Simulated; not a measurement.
# Cr4Ga2O8, PBE +U: a self-consistent calculation at fixed positions

Program: an electronic-structure code (development build), plane waves with its own PAW datasets. The cell is a known structure type with other elements put in, at an estimated volume. It was generated, and needn't be a real material.

## Input

Lengths are in Å, energies in eV and positions fractional. Keys for the starting density, mixing and convergence are left out.

```yaml
crystal:
  lattice:
    - [0.0, 4.09451681, 4.09451681]
    - [4.09451681, 0.0, 4.09451681]
    - [4.09451681, 4.09451681, 0.0]
  atoms:
    - { symbol: Cr, position: [0.625, 0.625, 0.625], spin: 3.0 }
    - { symbol: Cr, position: [0.125, 0.625, 0.625], spin: -3.0 }
    - { symbol: Cr, position: [0.625, 0.625, 0.125], spin: 3.0 }
    - { symbol: Cr, position: [0.625, 0.125, 0.625], spin: -3.0 }
    - { symbol: Ga, position: [0.0, 0.0, 0.0], spin: 0.0 }
    - { symbol: Ga, position: [0.25, 0.25, 0.25], spin: 0.0 }
    - { symbol: O, position: [0.3678, 0.3678, 0.3678], spin: 0.0 }
    - { symbol: O, position: [0.3534, 0.8822, 0.8822], spin: 0.0 }
    - { symbol: O, position: [0.3678, 0.3678, 0.8966], spin: 0.0 }
    - { symbol: O, position: [0.8822, 0.3534, 0.8822], spin: 0.0 }
    - { symbol: O, position: [0.8966, 0.3678, 0.3678], spin: 0.0 }
    - { symbol: O, position: [0.8822, 0.8822, 0.8822], spin: 0.0 }
    - { symbol: O, position: [0.3678, 0.8966, 0.3678], spin: 0.0 }
    - { symbol: O, position: [0.8822, 0.8822, 0.3534], spin: 0.0 }
kpoints:
  mp_grid: { grid: [4, 4, 4], shift: [0.0, 0.0, 0.0] }
magnetization:
  spin_polarized: true
scf:
  occupations: { method: gaussian, width: 0.249 }
hamiltonian:
  pseudopotentials: { kind: paw }
  xc: pbe
  hubbard:
    projectors: all-electron-ortho-atomic
    sites:
      - { species: Cr, l: d, u_eff: 6.72 }
      - { species: O, l: p, u_eff: 4.71 }
basis:
  ecutwfc: 420
```

## Result

- Free energy: -25589.9021 eV per cell, -1827.8501 eV per atom (its zero depends on the PAW datasets)
- Energy extrapolated to zero smearing: -25589.8104 eV per cell
- Valence electrons: 130
- k-points at the start of the run: 18
- Spin: collinear
- Total spin moment of the cell: about 0.0 μB

Electrons near each atom are the smooth valence density's integral over a sphere (radii in Å: Cr 1.40, Ga 1.40, O 0.95). The spheres may overlap, only waves up to 11 Å⁻¹ are summed, and the values aren't ionic charges. The spin moments are the program's own, from other spheres that don't overlap.

| Atom | Electrons | Spin moment, μB |
|---|---|---|
| Cr 1 | 13.43 | 3.00 |
| Cr 2 | 13.43 | -3.00 |
| Cr 3 | 13.43 | 3.00 |
| Cr 4 | 13.43 | -3.00 |
| Ga 5 | 15.45 | 0.00 |
| Ga 6 | 15.45 | 0.00 |
| O 7 | 5.95 | 0.04 |
| O 8 | 5.95 | -0.04 |
| O 9 | 5.95 | 0.04 |
| O 10 | 5.95 | -0.04 |
| O 11 | 5.95 | -0.04 |
| O 12 | 5.95 | 0.04 |
| O 13 | 5.95 | -0.04 |
| O 14 | 5.95 | 0.04 |

Long-wave Fourier components of the smooth valence density, as its integral over the cell times exp(-iG·r), in electrons:

| h k l | d, Å | Re | Im |
|---|---|---|---|
| 0 0 1 | 4.728 | -3.30 | 3.30 |
| 0 1 0 | 4.728 | -3.30 | 3.30 |
| 1 0 0 | 4.728 | -3.30 | 3.30 |
| 1 1 1 | 4.728 | -3.30 | -3.30 |
| 0 1 -1 | 2.895 | 17.8 | 0.00 |
| 1 0 -1 | 2.895 | 17.8 | 0.00 |
| 1 1 2 | 2.895 | 17.9 | 0.00 |
| 1 2 1 | 2.895 | 17.8 | 0.00 |
| 1 -1 0 | 2.895 | 17.9 | 0.00 |
| 2 1 1 | 2.895 | 17.8 | 0.00 |
| 1 1 -1 | 2.469 | 20.1 | -20.1 |
| 1 2 0 | 2.469 | 20.1 | 20.1 |
| 1 2 2 | 2.469 | 20.0 | -20.0 |
| 2 1 0 | 2.469 | 20.1 | 20.1 |

This state isn't known to be the ground state.
